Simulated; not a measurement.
# S4BiIn2, a composed functional: a self-consistent calculation at fixed positions

Program: an electronic-structure code (development build), plane waves with its own PAW datasets. The cell is a known structure type with other elements put in, then strained and with its atoms displaced. It was generated, and needn't be a real material.

## Input

Lengths are in Å, energies in eV and positions fractional. Keys for the starting density, mixing and convergence are left out.

```yaml
crystal:
  lattice:
    - [0.042679, 5.633608, 0.014201]
    - [5.726344, 0.042679, 0.006619]
    - [2.877736, 2.823607, -5.795016]
  atoms:
    - { symbol: S, position: [0.348319, 0.397154, 0.753376] }
    - { symbol: S, position: [0.599121, 0.088429, 0.261742] }
    - { symbol: S, position: [0.898438, 0.845771, 0.738061] }
    - { symbol: S, position: [0.148451, 0.659261, 0.260337] }
    - { symbol: Bi, position: [0.997286, 0.998962, 0.000496] }
    - { symbol: In, position: [0.75993, 0.255595, 0.501837] }
    - { symbol: In, position: [0.499245, 0.503375, 0.011109] }
kpoints:
  mp_grid: { grid: [4, 4, 3], shift: [0.0, 0.5, 0.5] }
magnetization:
  spin_polarized: false
scf:
  occupations: { method: fermi_dirac }
  lower_state_search: "off"
hamiltonian:
  pseudopotentials: { kind: paw }
  xc: { exchange: b88, correlation: none }
basis:
  ecutwfc: 420
```

## Result

- Free energy: -26947.1509 eV per cell, -3849.5930 eV per atom (its zero depends on the PAW datasets)
- Energy extrapolated to zero smearing: -26947.0946 eV per cell
- Valence electrons: 65
- k-points at the start of the run: 24
- Spin: not polarised

Electrons near each atom are the smooth valence density's integral over a sphere (radii in Å: S 1.32, Bi 1.40, In 1.40). The spheres may overlap, only waves up to 11 Å⁻¹ are summed, and the values aren't ionic charges.

| Atom | Electrons |
|---|---|
| S 1 | 5.34 |
| S 2 | 5.35 |
| S 3 | 5.35 |
| S 4 | 5.37 |
| Bi 5 | 12.95 |
| In 6 | 11.42 |
| In 7 | 11.48 |

Long-wave Fourier components of the smooth valence density, as its integral over the cell times exp(-iG·r), in electrons:

| h k l | d, Å | Re | Im |
|---|---|---|---|
| 0 0 1 | 5.805 | 11.1 | -0.63 |
| 0 1 0 | 5.140 | 1.17 | -7.56 |
| 0 1 1 | 5.131 | 1.73 | 8.38 |
| 1 0 0 | 5.078 | 1.83 | 8.42 |
| 1 0 1 | 5.058 | 0.20 | -7.67 |
| 1 1 1 | 4.046 | 9.43 | -0.43 |
| 1 -1 0 | 3.986 | 9.49 | 0.50 |
| 1 1 0 | 3.328 | 24.7 | 11.4 |
| 1 1 2 | 3.311 | 24.6 | -14.1 |
| 1 -1 -1 | 3.289 | 25.0 | -11.2 |
| 1 -1 1 | 3.283 | 25.1 | 11.5 |
| 0 1 -1 | 3.210 | 0.21 | 8.89 |
| 0 1 2 | 3.203 | 0.31 | -8.32 |
| 1 0 -1 | 3.197 | -0.04 | -9.74 |

This state isn't known to be the ground state.
